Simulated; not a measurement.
# PrCl, r2SCAN: a self-consistent calculation at fixed positions

Program: an electronic-structure code (development build), plane waves with its own PAW datasets. The cell is a known structure type with other elements put in, at an estimated volume. It was generated, and needn't be a real material.

## Input

Lengths are in Å, energies in eV and positions fractional. Keys for the starting density, mixing and convergence are left out.

```yaml
crystal:
  lattice:
    - [0.0, 3.057913, 3.057913]
    - [3.057913, 0.0, 3.057913]
    - [3.057913, 3.057913, 0.0]
  atoms:
    - { symbol: Pr, position: [0.0, 0.0, 0.0] }
    - { symbol: Cl, position: [0.5, 0.5, 0.5] }
kpoints:
  mp_grid: { grid: [5, 5, 5], shift: [0.0, 0.0, 0.0] }
magnetization:
  spin_polarized: false
scf:
  occupations: { method: fermi_dirac }
  lower_state_search: standard
hamiltonian:
  pseudopotentials: { kind: paw }
  xc: r2scan
basis:
  ecutwfc: 500
```

## Result

- Free energy: -8033.9399 eV per cell, -4016.9700 eV per atom (its zero depends on the PAW datasets)
- Energy extrapolated to zero smearing: -8033.7656 eV per cell
- Valence electrons: 20
- k-points at the start of the run: 63 (the crystal's symmetry wasn't imposed)
- Spin: not polarised

Electrons near each atom are the smooth valence density's integral over a sphere (radii in Å: Pr 1.40, Cl 1.28). The spheres may overlap, only waves up to 11 Å⁻¹ are summed, and the values aren't ionic charges.

| Atom | Electrons |
|---|---|
| Pr 1 | 10.42 |
| Cl 2 | 6.26 |

Long-wave Fourier components of the smooth valence density, as its integral over the cell times exp(-iG·r), in electrons:

| h k l | d, Å | Re | Im |
|---|---|---|---|
| 0 0 1 | 3.531 | 2.64 | 0.00 |
| 0 1 0 | 3.531 | 2.68 | 0.00 |
| 1 0 0 | 3.531 | 2.64 | 0.00 |
| 1 1 1 | 3.531 | 2.64 | 0.00 |
| 0 1 1 | 3.058 | 9.32 | 0.00 |
| 1 0 1 | 3.058 | 9.32 | 0.00 |
| 1 1 0 | 3.058 | 9.32 | 0.00 |
| 1 2 1 | 2.162 | 4.93 | 0.00 |
| 2 1 1 | 2.162 | 4.94 | 0.00 |
| 0 1 -1 | 2.162 | 4.93 | 0.00 |
| 1 0 -1 | 2.162 | 4.94 | 0.00 |
| 1 1 2 | 2.162 | 4.94 | 0.00 |
| 1 -1 0 | 2.162 | 4.93 | 0.00 |
| 0 1 2 | 1.844 | 0.95 | 0.00 |

This state isn't known to be the ground state.
